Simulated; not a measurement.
# BNH3I, revPBE: a self-consistent calculation at fixed positions

Program: an electronic-structure code (development build), plane waves with its own PAW datasets. The system is an isolated atom, molecule or cluster in a periodic box.

## Input

Lengths are in Å, energies in eV and positions fractional. Keys for the starting density, mixing and convergence are left out.

```yaml
crystal:
  lattice:
    - [13.995799, 0.0, 0.0]
    - [0.0, 15.027668, 0.0]
    - [0.0, 0.0, 15.311241]
  atoms:
    - { symbol: B, position: [0.501557567, 0.531654319, 0.504963586] }
    - { symbol: "N", position: [0.550604172, 0.455062496, 0.452300689] }
    - { symbol: H, position: [0.427722171, 0.553954857, 0.481259329] }
    - { symbol: I, position: [0.572277829, 0.60164722, 0.609024934] }
    - { symbol: H, position: [0.538355747, 0.464958768, 0.390975066] }
    - { symbol: H, position: [0.522652791, 0.39835278, 0.471348359] }
kpoints:
  mp_grid: { grid: [1, 1, 1], shift: [0.0, 0.0, 0.0] }
magnetization:
  spin_polarized: false
scf:
  occupations: { method: fermi_dirac, width: 0.0142 }
  lower_state_search: "off"
hamiltonian:
  pseudopotentials: { kind: paw }
  xc: revpbe
basis:
  ecutwfc: 420
```

## Result

- Free energy: -8109.8875 eV per cell, -1351.6479 eV per atom (its zero depends on the PAW datasets)
- Energy extrapolated to zero smearing: -8109.8875 eV per cell
- Valence electrons: 28
- k-points at the start of the run: 1
- Spin: not polarised

Electrons near each atom are the smooth valence density's integral over a sphere (radii in Å: B 1.15, N 1.02, H 0.66, I 1.40). The spheres may overlap, only waves up to 11 Å⁻¹ are summed, and the values aren't ionic charges.

| Atom | Electrons |
|---|---|
| B 1 | 3.18 |
| N 2 | 5.46 |
| H 3 | 0.84 |
| I 4 | 15.15 |
| H 5 | 1.06 |
| H 6 | 1.02 |

Long-wave Fourier components of the smooth valence density, as its integral over the cell times exp(-iG·r), in electrons:

| h k l | d, Å | Re | Im |
|---|---|---|---|
| 0 0 1 | 15.311 | -23.2 | 8.29 |
| 0 1 0 | 15.028 | -23.6 | 8.66 |
| 1 0 0 | 13.996 | -25.1 | 8.84 |
| 0 1 1 | 10.725 | 12.9 | -12.5 |
| 0 1 -1 | 10.725 | 26.4 | -0.23 |
| 1 0 1 | 10.330 | 17.0 | -14.0 |
| 1 0 -1 | 10.330 | 24.8 | 0.17 |
| 1 1 0 | 10.242 | 17.7 | -14.7 |
| 1 -1 0 | 10.242 | 24.7 | 0.31 |
| 1 1 1 | 8.513 | -6.36 | 13.6 |
| 1 1 -1 | 8.513 | -24.2 | 8.69 |
| 1 -1 1 | 8.513 | -23.2 | 8.19 |
| 1 -1 -1 | 8.513 | -17.3 | -7.86 |
| 0 0 2 | 7.656 | 11.6 | -11.3 |

This state isn't known to be the ground state.
